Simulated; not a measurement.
# B3LiCa4N6, PBE: a self-consistent calculation at fixed positions

Program: an electronic-structure code (development build), plane waves with its own PAW datasets. The cell is disordered. It was generated, and needn't be a real material.

## Input

Lengths are in Å, energies in eV and positions fractional. Keys for the starting density, mixing and convergence are left out.

```yaml
crystal:
  lattice:
    - [5.610343, 0.064094, -0.112359]
    - [-0.963167, 5.35573, 0.130756]
    - [0.049572, -0.418785, 6.334704]
  atoms:
    - { symbol: B, position: [0.228362, 0.47375, 0.617992] }
    - { symbol: B, position: [0.01872, 0.552667, 0.907729] }
    - { symbol: B, position: [0.506304, 0.306958, 0.557374] }
    - { symbol: Li, position: [0.725238, 0.991674, 0.408476] }
    - { symbol: Ca, position: [0.820674, 0.492031, 0.300195] }
    - { symbol: Ca, position: [0.374988, 0.919848, 0.761758] }
    - { symbol: Ca, position: [0.346283, 0.671588, 0.194453] }
    - { symbol: Ca, position: [0.907703, 0.054452, 0.984048] }
    - { symbol: "N", position: [0.658226, 0.618957, 0.70326] }
    - { symbol: "N", position: [0.316887, 0.373159, 0.88576] }
    - { symbol: "N", position: [0.642515, 0.327248, 0.832976] }
    - { symbol: "N", position: [0.889474, 0.30314, 0.638184] }
    - { symbol: "N", position: [0.950087, 0.815632, 0.611442] }
    - { symbol: "N", position: [0.35767, 0.106639, 0.326207] }
kpoints:
  mp_grid: { grid: [3, 4, 3], shift: [0.5, 0.0, 0.0] }
magnetization:
  spin_polarized: false
scf:
  occupations: { method: fermi_dirac }
  lower_state_search: "off"
hamiltonian:
  pseudopotentials: { kind: paw }
  xc: pbe
basis:
  ecutwfc: 420
```

## Result

- Free energy: -10229.2134 eV per cell, -730.6581 eV per atom (its zero depends on the PAW datasets)
- Energy extrapolated to zero smearing: -10229.1004 eV per cell
- Valence electrons: 82
- k-points at the start of the run: 19
- Spin: not polarised

Electrons near each atom are the smooth valence density's integral over a sphere (radii in Å: B 1.15, Li 1.40, Ca 1.40, N 1.02). The spheres may overlap, only waves up to 11 Å⁻¹ are summed, and the values aren't ionic charges.

| Atom | Electrons |
|---|---|
| B 1 | 2.51 |
| B 2 | 2.36 |
| B 3 | 2.63 |
| Li 4 | 3.02 |
| Ca 5 | 8.62 |
| Ca 6 | 8.64 |
| Ca 7 | 8.59 |
| Ca 8 | 8.52 |
| N 9 | 4.52 |
| N 10 | 4.61 |
| N 11 | 4.61 |
| N 12 | 4.59 |
| N 13 | 4.45 |
| N 14 | 4.48 |

Long-wave Fourier components of the smooth valence density, as its integral over the cell times exp(-iG·r), in electrons:

| h k l | d, Å | Re | Im |
|---|---|---|---|
| 0 0 1 | 6.342 | 0.77 | 9.54 |
| 1 0 0 | 5.533 | -2.16 | 2.93 |
| 0 1 0 | 5.362 | -4.50 | -0.80 |
| 1 -1 0 | 4.218 | -5.23 | -2.75 |
| 1 0 -1 | 4.212 | 2.38 | -3.76 |
| 0 1 -1 | 4.189 | -0.98 | -5.37 |
| 1 0 1 | 4.128 | -0.43 | -5.36 |
| 0 1 1 | 4.006 | 5.84 | 2.26 |
| 1 1 0 | 3.565 | 6.15 | -5.34 |
| 1 -1 1 | 3.545 | 4.41 | 12.1 |
| 1 -1 -1 | 3.480 | 1.05 | 5.82 |
| 0 0 2 | 3.171 | -12.5 | 2.98 |
| 1 1 -1 | 3.166 | 9.33 | 1.78 |
| 1 1 1 | 3.052 | 7.66 | 3.95 |

This state isn't known to be the ground state.
